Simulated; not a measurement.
# OsI6Ti, PBE: a self-consistent calculation at fixed positions

Program: an electronic-structure code (development build), plane waves with its own PAW datasets. The cell is a known structure type with other elements put in, at an estimated volume. It was generated, and needn't be a real material.

## Input

Lengths are in Å, energies in eV and positions fractional. Keys for the starting density, mixing and convergence are left out.

```yaml
crystal:
  lattice:
    - [4.018521, 2.320088, 6.562214]
    - [-4.018521, 2.320088, 6.562214]
    - [-4.018521, -6.960278, 0.0]
  atoms:
    - { symbol: Os, position: [0.0, 0.5, 0.5] }
    - { symbol: I, position: [0.468, 0.724, 0.234] }
    - { symbol: I, position: [0.958, 0.234, 0.724] }
    - { symbol: I, position: [0.958, 0.234, 0.234] }
    - { symbol: I, position: [0.532, 0.276, 0.766] }
    - { symbol: I, position: [0.042, 0.766, 0.766] }
    - { symbol: I, position: [0.042, 0.766, 0.276] }
    - { symbol: Ti, position: [0.0, 0.0, 0.0] }
kpoints:
  mp_grid: { grid: [3, 3, 3], shift: [0.0, 0.0, 0.0] }
magnetization:
  spin_polarized: false
scf:
  occupations: { method: fermi_dirac }
  lower_state_search: "off"
hamiltonian:
  pseudopotentials: { kind: paw }
  xc: pbe
basis:
  ecutwfc: 420
```

## Result

- Free energy: -58959.1323 eV per cell, -7369.8915 eV per atom (its zero depends on the PAW datasets)
- Energy extrapolated to zero smearing: -58958.9711 eV per cell
- Valence electrons: 130
- k-points at the start of the run: 6
- Spin: not polarised

Electrons near each atom are the smooth valence density's integral over a sphere (radii in Å: Os 1.40, I 1.40, Ti 1.40). The spheres may overlap, only waves up to 11 Å⁻¹ are summed, and the values aren't ionic charges.

| Atom | Electrons |
|---|---|
| Os 1 | 14.21 |
| I 2 | 15.08 |
| I 3 | 15.08 |
| I 4 | 15.08 |
| I 5 | 15.08 |
| I 6 | 15.08 |
| I 7 | 15.08 |
| Ti 8 | 10.91 |

Long-wave Fourier components of the smooth valence density, as its integral over the cell times exp(-iG·r), in electrons:

| h k l | d, Å | Re | Im |
|---|---|---|---|
| 0 1 0 | 6.562 | -2.36 | 0.00 |
| 1 0 -1 | 6.562 | -2.36 | 0.00 |
| 0 0 1 | 6.562 | -2.36 | 0.00 |
| 1 1 0 | 6.562 | 28.4 | 0.00 |
| 0 1 1 | 5.683 | 50.7 | 0.00 |
| 1 0 0 | 5.683 | 50.7 | 0.00 |
| 1 1 -1 | 5.683 | 50.7 | 0.00 |
| 1 -1 -1 | 4.019 | -4.71 | 0.00 |
| 0 1 -1 | 4.019 | -4.71 | 0.00 |
| 1 0 -2 | 4.019 | -4.71 | 0.00 |
| 1 1 1 | 4.019 | -2.88 | 0.00 |
| 1 2 0 | 4.019 | -2.88 | 0.00 |
| 2 1 -1 | 4.019 | -2.88 | 0.00 |
| 1 1 -2 | 3.427 | -10.4 | 0.00 |

This state isn't known to be the ground state.
